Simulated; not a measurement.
# Cd3NLi6, r2SCAN: a self-consistent calculation at fixed positions

Program: an electronic-structure code (development build), plane waves with its own PAW datasets. The cell is a known structure type with other elements put in, at an estimated volume. It was generated, and needn't be a real material.

## Input

Lengths are in Å, energies in eV and positions fractional. Keys for the starting density, mixing and convergence are left out.

```yaml
crystal:
  lattice:
    - [0.0, 4.311728, 4.311728]
    - [4.311728, 0.0, 4.311728]
    - [4.311728, 4.311728, 0.0]
  atoms:
    - { symbol: Cd, position: [0.0, 0.0, 0.0] }
    - { symbol: Cd, position: [0.25, 0.25, 0.25] }
    - { symbol: Cd, position: [0.75, 0.75, 0.75] }
    - { symbol: "N", position: [0.5, 0.5, 0.5] }
    - { symbol: Li, position: [0.6779, 0.3221, 0.6779] }
    - { symbol: Li, position: [0.6779, 0.3221, 0.3221] }
    - { symbol: Li, position: [0.3221, 0.6779, 0.3221] }
    - { symbol: Li, position: [0.3221, 0.6779, 0.6779] }
    - { symbol: Li, position: [0.6779, 0.6779, 0.3221] }
    - { symbol: Li, position: [0.3221, 0.3221, 0.6779] }
kpoints:
  mp_grid: { grid: [4, 4, 4], shift: [0.0, 0.0, 0.0] }
magnetization:
  spin_polarized: false
scf:
  occupations: { method: fermi_dirac }
  lower_state_search: "off"
hamiltonian:
  pseudopotentials: { kind: paw }
  xc: r2scan
basis:
  ecutwfc: 500
```

## Result

- Free energy: -26417.2848 eV per cell, -2641.7285 eV per atom (its zero depends on the PAW datasets)
- Energy extrapolated to zero smearing: -26417.2460 eV per cell
- Valence electrons: 83
- k-points at the start of the run: 8
- Spin: not polarised

Electrons near each atom are the smooth valence density's integral over a sphere (radii in Å: Cd 1.40, N 1.02, Li 1.40). The spheres may overlap, only waves up to 11 Å⁻¹ are summed, and the values aren't ionic charges.

| Atom | Electrons |
|---|---|
| Cd 1 | 18.68 |
| Cd 2 | 18.64 |
| Cd 3 | 18.64 |
| N 4 | 5.48 |
| Li 5 | 4.35 |
| Li 6 | 4.35 |
| Li 7 | 4.35 |
| Li 8 | 4.35 |
| Li 9 | 4.35 |
| Li 10 | 4.35 |

Long-wave Fourier components of the smooth valence density, as its integral over the cell times exp(-iG·r), in electrons:

| h k l | d, Å | Re | Im |
|---|---|---|---|
| 0 0 1 | 4.979 | 6.08 | 0.00 |
| 0 1 0 | 4.979 | 6.08 | 0.00 |
| 1 0 0 | 4.979 | 6.08 | 0.00 |
| 1 1 1 | 4.979 | 6.08 | 0.00 |
| 0 1 1 | 4.312 | -5.44 | 0.00 |
| 1 0 1 | 4.312 | -5.44 | 0.00 |
| 1 1 0 | 4.312 | -5.44 | 0.00 |
| 0 1 -1 | 3.049 | 43.8 | 0.00 |
| 1 0 -1 | 3.049 | 43.8 | 0.00 |
| 1 1 2 | 3.049 | 43.8 | 0.00 |
| 1 2 1 | 3.049 | 43.8 | 0.00 |
| 1 -1 0 | 3.049 | 43.8 | 0.00 |
| 2 1 1 | 3.049 | 43.8 | 0.00 |
| 0 1 2 | 2.600 | 9.00 | 0.00 |

This state isn't known to be the ground state.
